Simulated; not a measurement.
# Mg2Ba2Si2, a composed functional: a self-consistent calculation at fixed positions

Program: an electronic-structure code (development build), plane waves with its own PAW datasets. The cell matches entry 9008329 of the Crystallography Open Database, at 0.984 times its volume per atom.

## Input

Lengths are in Å, energies in eV and positions fractional. Keys for the starting density, mixing and convergence are left out.

```yaml
crystal:
  lattice:
    - [4.585236, 0.0, 0.0]
    - [0.0, 4.585236, 0.0]
    - [0.0, 0.0, 7.827724]
  atoms:
    - { symbol: Mg, position: [0.0, 0.0, 0.0] }
    - { symbol: Mg, position: [0.5, 0.5, 0.0] }
    - { symbol: Ba, position: [0.5, 0.0, 0.661] }
    - { symbol: Ba, position: [0.0, 0.5, 0.339] }
    - { symbol: Si, position: [0.5, 0.0, 0.206] }
    - { symbol: Si, position: [0.0, 0.5, 0.794] }
kpoints:
  mp_grid: { grid: [4, 4, 3], shift: [0.0, 0.0, 0.0] }
magnetization:
  spin_polarized: false
scf:
  occupations: { method: cold, width: 0.1527 }
  lower_state_search: "off"
hamiltonian:
  pseudopotentials: { kind: paw }
  xc:
    exchange: { pbe: { weight: 1.0, kappa: 1.148, mu: 0.2124 } }
    correlation: pbe
basis:
  ecutwfc: 420
```

## Result

- Free energy: -17020.0121 eV per cell, -2836.6687 eV per atom (its zero depends on the PAW datasets)
- Energy extrapolated to zero smearing: -17020.0113 eV per cell
- Valence electrons: 48
- k-points at the start of the run: 12
- Spin: not polarised

Electrons near each atom are the smooth valence density's integral over a sphere (radii in Å: Mg 1.40, Ba 1.40, Si 1.40). The spheres may overlap, only waves up to 11 Å⁻¹ are summed, and the values aren't ionic charges.

| Atom | Electrons |
|---|---|
| Mg 1 | 8.99 |
| Mg 2 | 8.99 |
| Ba 3 | 7.40 |
| Ba 4 | 7.40 |
| Si 5 | 3.19 |
| Si 6 | 3.19 |

Long-wave Fourier components of the smooth valence density, as its integral over the cell times exp(-iG·r), in electrons:

| h k l | d, Å | Re | Im |
|---|---|---|---|
| 0 0 1 | 7.828 | 11.8 | 0.00 |
| 0 1 1 | 3.956 | 0.00 | 4.70 |
| 0 1 -1 | 3.956 | 0.00 | -4.70 |
| 1 0 1 | 3.956 | 0.00 | -4.70 |
| 1 0 -1 | 3.956 | 0.00 | 4.70 |
| 0 0 2 | 3.914 | 7.64 | 0.00 |
| 1 1 0 | 3.242 | 4.10 | 0.00 |
| 1 -1 0 | 3.242 | 4.10 | 0.00 |
| 1 1 1 | 2.995 | 17.3 | 0.00 |
| 1 1 -1 | 2.995 | 17.3 | 0.00 |
| 1 -1 1 | 2.995 | 17.3 | 0.00 |
| 1 -1 -1 | 2.995 | 17.3 | 0.00 |
| 0 1 2 | 2.977 | 0.00 | -7.16 |
| 0 1 -2 | 2.977 | 0.00 | 7.16 |

This state isn't known to be the ground state.
